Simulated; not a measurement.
# Gd2O2Cl2, PBEsol with spin-orbit coupling: a self-consistent calculation at fixed positions

Program: an electronic-structure code (development build), plane waves with its own PAW datasets. The cell is a known structure type with other elements put in, at an estimated volume. It was generated, and needn't be a real material.

## Input

Lengths are in Å, energies in eV and positions fractional. Keys for the starting density, mixing and convergence are left out.

```yaml
crystal:
  lattice:
    - [3.935461, 0.0, 0.0]
    - [0.0, 3.935461, 0.0]
    - [0.0, 0.0, 6.674007]
  atoms:
    - { symbol: Gd, position: [0.0, 0.5, 0.17], spin: 7, spin_axis: [0.0, 0.0, 1.0] }
    - { symbol: Gd, position: [0.5, 0.0, 0.83], spin: -7, spin_axis: [0.0, 0.0, 1.0] }
    - { symbol: O, position: [0.0, 0.0, 0.0] }
    - { symbol: O, position: [0.5, 0.5, 0.0] }
    - { symbol: Cl, position: [0.0, 0.5, 0.63] }
    - { symbol: Cl, position: [0.5, 0.0, 0.37] }
kpoints:
  mp_grid: { grid: [5, 5, 3], shift: [0.0, 0.0, 0.5] }
magnetization:
  noncollinear: true
  spin_orbit: true
scf:
  occupations: { method: fermi_dirac, width: 0.0334 }
hamiltonian:
  pseudopotentials: { kind: paw_fr }
  xc: pbesol
basis:
  ecutwfc: 420
```

## Result

- Free energy: -21732.7788 eV per cell, -3622.1298 eV per atom (its zero depends on the PAW datasets)
- Energy extrapolated to zero smearing: -21732.7788 eV per cell
- Valence electrons: 62
- k-points at the start of the run: 13
- Spin: spinor wavefunctions
- Total spin moment of the cell: about (0.0, 0.0, 0.0) μB

Electrons near each atom are the smooth valence density's integral over a sphere (radii in Å: Gd 1.40, O 0.95, Cl 1.28). The spheres may overlap, only waves up to 11 Å⁻¹ are summed, and the values aren't ionic charges. The spin moments are the program's own, under a smooth weight round each atom that overlaps its neighbours', so an atom can show some of a neighbour's spin and they needn't add up to the total.

| Atom | Electrons | Spin moment (x, y, z), μB |
|---|---|---|
| Gd 1 | 15.80 | 0.00, 0.00, 6.59 |
| Gd 2 | 15.80 | 0.00, 0.00, -6.59 |
| O 3 | 5.73 | 0.00, 0.00, 0.00 |
| O 4 | 5.73 | 0.00, 0.00, 0.00 |
| Cl 5 | 6.23 | 0.00, 0.00, 0.00 |
| Cl 6 | 6.23 | 0.00, 0.00, 0.00 |

Long-wave Fourier components of the smooth valence density, as its integral over the cell times exp(-iG·r), in electrons:

| h k l | d, Å | Re | Im |
|---|---|---|---|
| 0 0 1 | 6.674 | 18.2 | 0.00 |
| 0 1 1 | 3.390 | 0.00 | 14.1 |
| 0 1 -1 | 3.390 | 0.00 | -14.1 |
| 1 0 1 | 3.390 | 0.00 | -14.1 |
| 1 0 -1 | 3.390 | 0.00 | 14.1 |
| 0 0 2 | 3.337 | -2.92 | 0.00 |
| 1 1 0 | 2.783 | -17.1 | 0.00 |
| 1 -1 0 | 2.783 | -17.1 | 0.00 |
| 1 1 1 | 2.568 | 3.14 | 0.00 |
| 1 1 -1 | 2.568 | 3.14 | 0.00 |
| 1 -1 1 | 2.568 | 3.14 | 0.00 |
| 1 -1 -1 | 2.568 | 3.14 | 0.00 |
| 0 1 2 | 2.545 | 0.00 | 20.4 |
| 0 1 -2 | 2.545 | 0.00 | -20.4 |

This state isn't known to be the ground state.
